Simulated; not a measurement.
# Mn2Te2S, r2SCAN +U: a self-consistent calculation at fixed positions

Program: an electronic-structure code (development build), plane waves with its own PAW datasets. The cell is a known structure type with other elements put in, then strained and with its atoms displaced. It was generated, and needn't be a real material.

## Input

Lengths are in Å, energies in eV and positions fractional. Keys for the starting density, mixing and convergence are left out.

```yaml
crystal:
  lattice:
    - [3.802289, 0.062736, 0.034749]
    - [-1.846814, 3.330828, -0.039701]
    - [-1.801885, 1.029157, 9.580236]
  atoms:
    - { symbol: Mn, position: [0.098539, 0.873501, 0.323527] }
    - { symbol: Mn, position: [0.88773, 0.097226, 0.676175] }
    - { symbol: Te, position: [0.699721, 0.295847, 0.150721] }
    - { symbol: Te, position: [0.299527, 0.728969, 0.859384] }
    - { symbol: S, position: [0.507558, 0.512799, 0.496434] }
kpoints:
  mp_grid: { grid: [5, 5, 2], shift: [0.5, 0.0, 0.0] }
magnetization:
  spin_polarized: true
scf:
  occupations: { method: fermi_dirac, width: 0.1357 }
hamiltonian:
  pseudopotentials: { kind: paw }
  xc: r2scan
  hubbard:
    projectors: all-electron-ortho-atomic
    sites: [{ species: Mn, l: d, u_eff: 3.52 }]
basis:
  ecutwfc: 500
```

## Result

- Free energy: -22704.4003 eV per cell, -4540.8801 eV per atom (its zero depends on the PAW datasets)
- Energy extrapolated to zero smearing: -22704.3350 eV per cell
- Valence electrons: 68
- k-points at the start of the run: 26
- Spin: collinear
- Total spin moment of the cell: about 8.2 μB

Electrons near each atom are the smooth valence density's integral over a sphere (radii in Å: Mn 1.40, Te 1.40, S 1.32). The spheres may overlap, only waves up to 11 Å⁻¹ are summed, and the values aren't ionic charges. The spin moments are the program's own, from other spheres that don't overlap.

| Atom | Electrons | Spin moment, μB |
|---|---|---|
| Mn 1 | 13.83 | 4.45 |
| Mn 2 | 13.75 | 4.52 |
| Te 3 | 14.12 | -0.35 |
| Te 4 | 14.08 | -0.37 |
| S 5 | 5.29 | -0.07 |

Long-wave Fourier components of the smooth valence density, as its integral over the cell times exp(-iG·r), in electrons:

| h k l | d, Å | Re | Im |
|---|---|---|---|
| 0 0 1 | 9.603 | 0.02 | -0.72 |
| 0 0 2 | 4.802 | -17.3 | 0.60 |
| 0 1 0 | 3.343 | 9.17 | 2.13 |
| 1 0 0 | 3.337 | 7.71 | 0.88 |
| 0 1 1 | 3.263 | -9.92 | 2.28 |
| 1 0 -1 | 3.262 | -11.6 | -0.67 |
| 1 -1 -1 | 3.234 | 11.2 | -1.17 |
| 0 0 3 | 3.201 | -0.29 | 1.60 |
| 1 -1 0 | 3.197 | -9.82 | -1.51 |
| 0 1 -1 | 3.061 | -3.85 | -2.62 |
| 1 0 1 | 3.052 | -5.10 | -1.22 |
| 1 -1 -2 | 2.948 | -2.85 | 2.79 |
| 1 0 -2 | 2.888 | -37.0 | -1.58 |
| 0 1 2 | 2.886 | -37.9 | 0.51 |

This state isn't known to be the ground state.
